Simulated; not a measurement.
# InTl, r2SCAN: a self-consistent calculation at fixed positions

Program: an electronic-structure code (development build), plane waves with its own PAW datasets. The cell is a crystal's, with a point defect. It was generated, and needn't be a real material.

## Input

Lengths are in Å, energies in eV and positions fractional. Keys for the starting density, mixing and convergence are left out.

```yaml
crystal:
  lattice:
    - [3.880027, 0.007889, 0.003707]
    - [0.007889, 3.889723, 0.003947]
    - [0.003707, 0.003947, 3.887819]
  atoms:
    - { symbol: In, position: [0.459075, 0.51947, 0.607275] }
    - { symbol: Tl, position: [0.949505, 0.049169, 0.03933] }
kpoints:
  mp_grid: { grid: [5, 5, 5], shift: [0.0, 0.5, 0.0] }
magnetization:
  spin_polarized: false
scf:
  occupations: { method: fermi_dirac }
  lower_state_search: "off"
hamiltonian:
  pseudopotentials: { kind: paw }
  xc: r2scan
basis:
  ecutwfc: 500
```

## Result

- Free energy: -17070.2818 eV per cell, -8535.1409 eV per atom (its zero depends on the PAW datasets)
- Energy extrapolated to zero smearing: -17070.2710 eV per cell
- Valence electrons: 26
- k-points at the start of the run: 63
- Spin: not polarised

Electrons near each atom are the smooth valence density's integral over a sphere (radii in Å: In 1.40, Tl 1.40). The spheres may overlap, only waves up to 11 Å⁻¹ are summed, and the values aren't ionic charges.

| Atom | Electrons |
|---|---|
| In 1 | 11.34 |
| Tl 2 | 11.26 |

Long-wave Fourier components of the smooth valence density, as its integral over the cell times exp(-iG·r), in electrons:

| h k l | d, Å | Re | Im |
|---|---|---|---|
| 0 1 0 | 3.890 | -0.77 | -1.53 |
| 0 0 1 | 3.888 | 1.31 | 3.56 |
| 1 0 0 | 3.880 | -0.55 | 0.39 |
| 1 1 0 | 2.753 | 13.1 | 0.99 |
| 0 1 1 | 2.752 | 10.2 | -8.28 |
| 1 0 1 | 2.749 | 12.6 | -2.37 |
| 0 1 -1 | 2.747 | 12.1 | 3.25 |
| 1 0 -1 | 2.744 | 9.40 | 8.89 |
| 1 -1 0 | 2.741 | 11.5 | 6.21 |
| 1 1 1 | 2.249 | -0.21 | 1.74 |
| 1 1 -1 | 2.244 | 0.70 | -2.83 |
| 1 -1 -1 | 2.240 | 0.26 | -1.23 |
| 1 -1 1 | 2.240 | -0.96 | 3.33 |
| 0 2 0 | 1.945 | 7.38 | -3.20 |

This state isn't known to be the ground state.
